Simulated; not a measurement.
# Ti2O6Ba2, r2SCAN +U: a self-consistent calculation at fixed positions

Program: an electronic-structure code (development build), plane waves with its own PAW datasets. The cell matches entry 1525437 of the Crystallography Open Database, at 0.990 times its volume per atom.

## Input

Lengths are in Å, energies in eV and positions fractional. Keys for the starting density, mixing and convergence are left out.

```yaml
crystal:
  lattice:
    - [3.97853527, 0.0, 0.0]
    - [0.0, 7.95707055, 0.0]
    - [0.0, 0.0, 4.01192646]
  atoms:
    - { symbol: Ti, position: [0.5, 0.25, 0.51] }
    - { symbol: Ti, position: [0.5, 0.75, 0.51] }
    - { symbol: O, position: [0.5, 0.0, 0.479] }
    - { symbol: O, position: [0.5, 0.5, 0.479] }
    - { symbol: O, position: [0.0, 0.25, 0.479] }
    - { symbol: O, position: [0.0, 0.75, 0.479] }
    - { symbol: O, position: [0.5, 0.25, 0.978] }
    - { symbol: O, position: [0.5, 0.75, 0.978] }
    - { symbol: Ba, position: [0.0, 0.0, 0.0] }
    - { symbol: Ba, position: [0.0, 0.5, 0.0] }
kpoints:
  mp_grid: { grid: [5, 3, 5], shift: [0.5, 0.0, 0.5] }
magnetization:
  spin_polarized: true
scf:
  occupations: { method: fermi_dirac, width: 0.0132 }
hamiltonian:
  pseudopotentials: { kind: paw }
  xc: r2scan
  hubbard:
    projectors: all-electron-ortho-atomic
    sites: [{ species: Ti, l: d, u_eff: 4.02 }]
basis:
  ecutwfc: 500
```

## Result

- Free energy: -20360.7936 eV per cell, -2036.0794 eV per atom (its zero depends on the PAW datasets)
- Energy extrapolated to zero smearing: -20360.7936 eV per cell
- Valence electrons: 80
- k-points at the start of the run: 18
- Spin: collinear, with every site's spin moment under 0.01 μB

Electrons near each atom are the smooth valence density's integral over a sphere (radii in Å: Ti 1.40, O 0.95, Ba 1.40). The spheres may overlap, only waves up to 11 Å⁻¹ are summed, and the values aren't ionic charges.

| Atom | Electrons |
|---|---|
| Ti 1 | 11.66 |
| Ti 2 | 11.66 |
| O 3 | 5.78 |
| O 4 | 5.78 |
| O 5 | 5.78 |
| O 6 | 5.78 |
| O 7 | 5.78 |
| O 8 | 5.78 |
| Ba 9 | 7.45 |
| Ba 10 | 7.45 |

Long-wave Fourier components of the smooth valence density, as its integral over the cell times exp(-iG·r), in electrons:

| h k l | d, Å | Re | Im |
|---|---|---|---|
| 0 0 1 | 4.012 | -16.8 | -0.20 |
| 0 2 0 | 3.978 | -16.9 | 0.00 |
| 1 0 0 | 3.978 | -16.9 | 0.00 |
| 0 2 1 | 2.825 | 10.8 | -2.10 |
| 0 2 -1 | 2.825 | 10.8 | 2.10 |
| 1 0 1 | 2.825 | 10.8 | -2.10 |
| 1 0 -1 | 2.825 | 10.8 | 2.10 |
| 1 2 0 | 2.813 | 10.7 | 0.00 |
| 1 -2 0 | 2.813 | 10.7 | 0.00 |
| 1 2 1 | 2.303 | 14.1 | 3.68 |
| 1 2 -1 | 2.303 | 14.1 | -3.68 |
| 1 -2 1 | 2.303 | 14.1 | 3.68 |
| 1 -2 -1 | 2.303 | 14.1 | -3.68 |
| 0 0 2 | 2.006 | 29.1 | 3.77 |

This state isn't known to be the ground state.
